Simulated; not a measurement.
# Br4Pd2In2, r2SCAN: a self-consistent calculation at fixed positions

Program: an electronic-structure code (development build), plane waves with its own PAW datasets. The cell is a known structure type with other elements put in, then strained and with its atoms displaced. It was generated, and needn't be a real material.

## Input

Lengths are in Å, energies in eV and positions fractional. Keys for the starting density, mixing and convergence are left out.

```yaml
crystal:
  lattice:
    - [2.028866, 3.46595, 0.032649]
    - [-2.072364, 3.491064, -0.012462]
    - [0.169424, 0.043772, 15.149044]
  atoms:
    - { symbol: Br, position: [0.311903, 0.364607, 0.075511] }
    - { symbol: Br, position: [0.670778, 0.656121, 0.588648] }
    - { symbol: Br, position: [0.346917, 0.379392, 0.407179] }
    - { symbol: Br, position: [0.693886, 0.62477, 0.927212] }
    - { symbol: Pd, position: [0.286057, 0.312137, 0.246832] }
    - { symbol: Pd, position: [0.610564, 0.695995, 0.753623] }
    - { symbol: In, position: [0.974081, 0.005632, 0.010666] }
    - { symbol: In, position: [0.012836, 0.944246, 0.493342] }
kpoints:
  mp_grid: { grid: [5, 5, 2], shift: [0.0, 0.5, 0.5] }
magnetization:
  spin_polarized: false
scf:
  occupations: { method: fermi_dirac }
  lower_state_search: "off"
hamiltonian:
  pseudopotentials: { kind: paw }
  xc: r2scan
basis:
  ecutwfc: 500
```

## Result

- Free energy: -36363.7812 eV per cell, -4545.4727 eV per atom (its zero depends on the PAW datasets)
- Energy extrapolated to zero smearing: -36363.7185 eV per cell
- Valence electrons: 90
- k-points at the start of the run: 25
- Spin: not polarised

Electrons near each atom are the smooth valence density's integral over a sphere (radii in Å: Br 1.40, Pd 1.40, In 1.40). The spheres may overlap, only waves up to 11 Å⁻¹ are summed, and the values aren't ionic charges.

| Atom | Electrons |
|---|---|
| Br 1 | 6.38 |
| Br 2 | 6.23 |
| Br 3 | 6.32 |
| Br 4 | 6.29 |
| Pd 5 | 17.12 |
| Pd 6 | 17.08 |
| In 7 | 11.70 |
| In 8 | 11.59 |

Long-wave Fourier components of the smooth valence density, as its integral over the cell times exp(-iG·r), in electrons:

| h k l | d, Å | Re | Im |
|---|---|---|---|
| 0 0 1 | 15.146 | 1.41 | -1.61 |
| 0 0 2 | 7.573 | 1.77 | -0.47 |
| 0 0 3 | 5.049 | 1.08 | -3.30 |
| 0 0 4 | 3.787 | 37.4 | -1.21 |
| 0 1 0 | 3.552 | -2.56 | 3.21 |
| 1 0 0 | 3.513 | -2.50 | -3.39 |
| 1 1 0 | 3.478 | -3.82 | -1.03 |
| 0 1 -1 | 3.470 | 29.1 | -3.76 |
| 0 1 1 | 3.446 | -29.4 | -3.59 |
| 1 0 1 | 3.439 | -26.4 | -5.78 |
| 1 0 -1 | 3.406 | 27.1 | 9.33 |
| 1 1 1 | 3.394 | 24.8 | 2.97 |
| 1 1 -1 | 3.386 | -26.7 | -6.11 |
| 0 1 -2 | 3.236 | 20.5 | 3.61 |

This state isn't known to be the ground state.
